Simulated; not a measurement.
# YSn3, a composed functional: a self-consistent calculation at fixed positions

Program: an electronic-structure code (development build), plane waves with its own PAW datasets. The cell is a known structure type with other elements put in, at an estimated volume. It was generated, and needn't be a real material.

## Input

Lengths are in Å, energies in eV and positions fractional. Keys for the starting density, mixing and convergence are left out.

```yaml
crystal:
  lattice:
    - [4.672799, 0.0, 0.0]
    - [0.0, 4.672799, 0.0]
    - [0.0, 0.0, 4.672799]
  atoms:
    - { symbol: "Y", position: [0.0, 0.0, 0.0] }
    - { symbol: Sn, position: [0.0, 0.5, 0.5] }
    - { symbol: Sn, position: [0.5, 0.0, 0.5] }
    - { symbol: Sn, position: [0.5, 0.5, 0.0] }
kpoints:
  mp_grid: { grid: [4, 4, 4], shift: [0.0, 0.0, 0.0] }
magnetization:
  spin_polarized: false
scf:
  occupations: { method: fermi_dirac }
  lower_state_search: "off"
hamiltonian:
  pseudopotentials: { kind: paw }
  xc: { exchange: pbe, correlation: pbe }
basis:
  ecutwfc: 420
```

## Result

- Free energy: -21922.9961 eV per cell, -5480.7490 eV per atom (its zero depends on the PAW datasets)
- Energy extrapolated to zero smearing: -21922.9564 eV per cell
- Valence electrons: 53
- k-points at the start of the run: 10
- Spin: not polarised

Electrons near each atom are the smooth valence density's integral over a sphere (radii in Å: Y 1.40, Sn 1.40). The spheres may overlap, only waves up to 11 Å⁻¹ are summed, and the values aren't ionic charges.

| Atom | Electrons |
|---|---|
| Y 1 | 8.86 |
| Sn 2 | 12.24 |
| Sn 3 | 12.24 |
| Sn 4 | 12.24 |

Long-wave Fourier components of the smooth valence density, as its integral over the cell times exp(-iG·r), in electrons:

| h k l | d, Å | Re | Im |
|---|---|---|---|
| 0 0 1 | 4.673 | -3.16 | 0.00 |
| 0 1 0 | 4.673 | -3.16 | 0.00 |
| 1 0 0 | 4.673 | -3.16 | 0.00 |
| 0 1 1 | 3.304 | -3.09 | 0.00 |
| 0 1 -1 | 3.304 | -3.09 | 0.00 |
| 1 0 1 | 3.304 | -3.09 | 0.00 |
| 1 0 -1 | 3.304 | -3.09 | 0.00 |
| 1 1 0 | 3.304 | -3.09 | 0.00 |
| 1 -1 0 | 3.304 | -3.09 | 0.00 |
| 1 1 1 | 2.698 | 26.7 | 0.00 |
| 1 1 -1 | 2.698 | 26.7 | 0.00 |
| 1 -1 1 | 2.698 | 26.7 | 0.00 |
| 1 -1 -1 | 2.698 | 26.7 | 0.00 |
| 0 0 2 | 2.336 | 22.6 | 0.00 |

This state isn't known to be the ground state.
